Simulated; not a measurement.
# C2Cl6F6Si2, a composed functional: a self-consistent calculation at fixed positions

Program: an electronic-structure code (development build), plane waves with its own PAW datasets. The cell is strained, with displaced atoms. It was generated, and needn't be a real material.

## Input

Lengths are in Å, energies in eV and positions fractional. Keys for the starting density, mixing and convergence are left out.

```yaml
crystal:
  lattice:
    - [5.67891, 4.729952, -0.068742]
    - [5.655884, -4.701376, -0.031369]
    - [0.34113, 0.0255, -6.307467]
  atoms:
    - { symbol: C, position: [0.34371, 0.347615, 0.247429] }
    - { symbol: C, position: [0.617451, 0.675227, 0.751037] }
    - { symbol: Cl, position: [0.306622, 0.952172, 0.173824] }
    - { symbol: Cl, position: [0.072619, 0.687906, 0.800676] }
    - { symbol: Cl, position: [0.693454, 0.050707, 0.840647] }
    - { symbol: Cl, position: [0.967288, 0.295535, 0.209138] }
    - { symbol: F, position: [0.377778, 0.369007, 0.99344] }
    - { symbol: F, position: [0.634219, 0.654818, 0.979093] }
    - { symbol: Cl, position: [0.16652, 0.170585, 0.645841] }
    - { symbol: Cl, position: [0.820606, 0.800443, 0.36148] }
    - { symbol: Si, position: [0.178531, 0.206141, 0.344362] }
    - { symbol: Si, position: [0.829728, 0.808589, 0.680105] }
    - { symbol: F, position: [0.512541, 0.303852, 0.311555] }
    - { symbol: F, position: [0.721585, 0.46416, 0.660591] }
    - { symbol: F, position: [0.479139, 0.690356, 0.713858] }
    - { symbol: F, position: [0.276456, 0.521776, 0.337658] }
kpoints:
  mp_grid: { grid: [3, 3, 3], shift: [0.5, 0.0, 0.5] }
magnetization:
  spin_polarized: false
scf:
  occupations: { method: fermi_dirac }
  lower_state_search: "off"
hamiltonian:
  pseudopotentials: { kind: paw }
  xc: { exchange: r2scan, correlation: pbe }
basis:
  ecutwfc: 500
```

## Result

- Free energy: -13143.4365 eV per cell, -821.4648 eV per atom (its zero depends on the PAW datasets)
- Energy extrapolated to zero smearing: -13143.4365 eV per cell
- Valence electrons: 100
- k-points at the start of the run: 14
- Spin: not polarised

Electrons near each atom are the smooth valence density's integral over a sphere (radii in Å: C 1.06, Cl 1.28, F 0.96, Si 1.40). The spheres may overlap, only waves up to 11 Å⁻¹ are summed, and the values aren't ionic charges.

| Atom | Electrons |
|---|---|
| C 1 | 4.91 |
| C 2 | 6.33 |
| Cl 3 | 6.25 |
| Cl 4 | 6.31 |
| Cl 5 | 6.25 |
| Cl 6 | 6.49 |
| F 7 | 6.67 |
| F 8 | 6.81 |
| Cl 9 | 6.40 |
| Cl 10 | 6.32 |
| Si 11 | 5.09 |
| Si 12 | 4.11 |
| F 13 | 6.91 |
| F 14 | 6.69 |
| F 15 | 7.26 |
| F 16 | 6.81 |

Long-wave Fourier components of the smooth valence density, as its integral over the cell times exp(-iG·r), in electrons:

| h k l | d, Å | Re | Im |
|---|---|---|---|
| 1 0 0 | 7.260 | -13.6 | -1.70 |
| 0 1 0 | 7.228 | -15.3 | 0.15 |
| 0 0 1 | 6.304 | 1.47 | 1.32 |
| 1 1 0 | 5.656 | -4.86 | -0.17 |
| 1 0 1 | 4.873 | -23.1 | -1.46 |
| 0 1 1 | 4.833 | -16.6 | 1.33 |
| 1 -1 0 | 4.715 | 23.0 | 1.93 |
| 0 1 -1 | 4.673 | 18.2 | 2.15 |
| 1 0 -1 | 4.654 | 8.87 | 1.44 |
| 1 1 1 | 4.348 | 10.9 | 3.21 |
| 1 1 -1 | 4.085 | -12.2 | -2.12 |
| 1 -1 1 | 3.790 | -1.49 | 1.58 |
| 1 -1 -1 | 3.762 | 0.81 | 2.40 |
| 2 0 0 | 3.630 | -7.79 | -1.97 |

This state isn't known to be the ground state.
